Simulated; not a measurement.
# Tm4H8S, PBE: a self-consistent calculation at fixed positions

Program: an electronic-structure code (development build), plane waves with its own PAW datasets. The cell is a crystal's, with a point defect. It was generated, and needn't be a real material.

## Input

Lengths are in Å, energies in eV and positions fractional. Keys for the starting density, mixing and convergence are left out.

```yaml
crystal:
  lattice:
    - [-2.594207, 2.634734, 5.406471]
    - [2.705362, -2.633996, 5.46168]
    - [2.591495, 2.576075, 0.027973]
  atoms:
    - { symbol: Tm, position: [0.999228, 0.99733, 0.971576], spin: 2.0 }
    - { symbol: Tm, position: [0.999455, 0.485627, 0.508543], spin: 2.0 }
    - { symbol: Tm, position: [0.497587, 0.005445, 0.499486], spin: 2.0 }
    - { symbol: Tm, position: [0.494251, 0.495189, 0.005096], spin: 2.0 }
    - { symbol: H, position: [0.113047, 0.137541, 0.502427], spin: 0.0 }
    - { symbol: H, position: [0.122661, 0.627656, 0.994991], spin: 0.0 }
    - { symbol: H, position: [0.622461, 0.125134, 0.012694], spin: 0.0 }
    - { symbol: H, position: [0.641565, 0.634788, 0.532882], spin: 0.0 }
    - { symbol: H, position: [0.367001, 0.371678, 0.497131], spin: 0.0 }
    - { symbol: H, position: [0.382671, 0.877171, 0.99035], spin: 0.0 }
    - { symbol: H, position: [0.869146, 0.393013, 0.011684], spin: 0.0 }
    - { symbol: H, position: [0.875984, 0.88037, 0.46756], spin: 0.0 }
    - { symbol: S, position: [0.250636, 0.725568, 0.409053], spin: 0.0 }
kpoints:
  mp_grid: { grid: [3, 3, 5], shift: [0.0, 0.0, 0.0] }
magnetization:
  spin_polarized: true
scf:
  occupations: { method: fermi_dirac, width: 0.0887 }
hamiltonian:
  pseudopotentials: { kind: paw }
  xc: pbe
basis:
  ecutwfc: 420
```

## Result

- Free energy: -52682.1745 eV per cell, -4052.4750 eV per atom (its zero depends on the PAW datasets)
- Energy extrapolated to zero smearing: -52681.8603 eV per cell
- Valence electrons: 106
- k-points at the start of the run: 23
- Spin: collinear
- Total spin moment of the cell: about 6.1 μB

Electrons near each atom are the smooth valence density's integral over a sphere (radii in Å: Tm 1.40, H 0.66, S 1.32). The spheres may overlap, only waves up to 11 Å⁻¹ are summed, and the values aren't ionic charges. The spin moments are the program's own, from other spheres that don't overlap.

| Atom | Electrons | Spin moment, μB |
|---|---|---|
| Tm 1 | 20.97 | 1.47 |
| Tm 2 | 20.93 | 1.49 |
| Tm 3 | 20.86 | 1.47 |
| Tm 4 | 21.09 | 1.48 |
| H 5 | 0.68 | 0.01 |
| H 6 | 0.66 | 0.02 |
| H 7 | 0.68 | 0.00 |
| H 8 | 0.67 | 0.01 |
| H 9 | 0.68 | 0.01 |
| H 10 | 0.67 | 0.01 |
| H 11 | 0.68 | 0.00 |
| H 12 | 0.67 | 0.01 |
| S 13 | 5.75 | 0.04 |

Long-wave Fourier components of the smooth valence density, as its integral over the cell times exp(-iG·r), in electrons:

| h k l | d, Å | Re | Im |
|---|---|---|---|
| 0 1 0 | 6.199 | -0.72 | 2.16 |
| 1 0 0 | 6.116 | 0.09 | -5.73 |
| 1 1 0 | 5.433 | 4.37 | 0.97 |
| 1 -1 0 | 3.736 | -3.43 | 1.13 |
| 0 0 1 | 3.654 | -3.20 | 1.49 |
| 1 2 0 | 3.278 | -0.85 | 6.03 |
| 2 1 0 | 3.241 | 0.87 | -6.06 |
| 0 1 1 | 3.166 | 1.42 | 1.98 |
| 1 0 1 | 3.142 | -1.91 | 6.28 |
| 1 0 -1 | 3.131 | 1.07 | -1.96 |
| 0 1 -1 | 3.130 | -1.43 | -3.04 |
| 0 2 0 | 3.100 | 61.1 | 2.41 |
| 2 0 0 | 3.058 | 60.8 | 1.97 |
| 1 1 1 | 3.053 | 61.6 | 2.18 |

This state isn't known to be the ground state. An open f shell has many self-consistent states, and a run often ends in a higher one.
